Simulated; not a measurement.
# NaBePt3, a composed functional: a self-consistent calculation at fixed positions

Program: an electronic-structure code (development build), plane waves with its own PAW datasets. The cell is a known structure type with other elements put in, at an estimated volume. It was generated, and needn't be a real material.

## Input

Lengths are in Å, energies in eV and positions fractional. Keys for the starting density, mixing and convergence are left out.

```yaml
crystal:
  lattice:
    - [3.745191, 0.0, 0.0]
    - [0.0, 3.745191, 0.0]
    - [0.0, 0.0, 3.745191]
  atoms:
    - { symbol: Na, position: [0.5, 0.5, 0.5] }
    - { symbol: Be, position: [0.0, 0.0, 0.0] }
    - { symbol: Pt, position: [0.0, 0.0, 0.5] }
    - { symbol: Pt, position: [0.5, 0.0, 0.0] }
    - { symbol: Pt, position: [0.0, 0.5, 0.0] }
kpoints:
  mp_grid: { grid: [5, 5, 5], shift: [0.0, 0.0, 0.0] }
magnetization:
  spin_polarized: false
scf:
  occupations: { method: cold, width: 0.0584 }
  lower_state_search: "off"
hamiltonian:
  pseudopotentials: { kind: paw }
  xc: { exchange: r2scan, correlation: pbe }
basis:
  ecutwfc: 500
```

## Result

- Free energy: -39180.7409 eV per cell, -7836.1482 eV per atom (its zero depends on the PAW datasets)
- Energy extrapolated to zero smearing: -39180.7422 eV per cell
- Valence electrons: 65
- k-points at the start of the run: 10
- Spin: not polarised

Electrons near each atom are the smooth valence density's integral over a sphere (radii in Å: Na 1.40, Be 1.31, Pt 1.40). The spheres may overlap, only waves up to 11 Å⁻¹ are summed, and the values aren't ionic charges.

| Atom | Electrons |
|---|---|
| Na 1 | 9.30 |
| Be 2 | 8.21 |
| Pt 3 | 17.96 |
| Pt 4 | 17.96 |
| Pt 5 | 17.96 |

Long-wave Fourier components of the smooth valence density, as its integral over the cell times exp(-iG·r), in electrons:

| h k l | d, Å | Re | Im |
|---|---|---|---|
| 0 0 1 | 3.745 | 6.64 | 0.00 |
| 0 1 0 | 3.745 | 6.64 | 0.00 |
| 1 0 0 | 3.745 | 6.64 | 0.00 |
| 0 1 1 | 2.648 | -2.80 | 0.00 |
| 0 1 -1 | 2.648 | -2.80 | 0.00 |
| 1 0 1 | 2.648 | -2.80 | 0.00 |
| 1 0 -1 | 2.648 | -2.80 | 0.00 |
| 1 1 0 | 2.648 | -2.80 | 0.00 |
| 1 -1 0 | 2.648 | -2.80 | 0.00 |
| 1 1 1 | 2.162 | -27.2 | 0.00 |
| 1 1 -1 | 2.162 | -27.2 | 0.00 |
| 1 -1 1 | 2.162 | -27.2 | 0.00 |
| 1 -1 -1 | 2.162 | -27.2 | 0.00 |
| 0 0 2 | 1.873 | 22.1 | 0.00 |

This state isn't known to be the ground state.
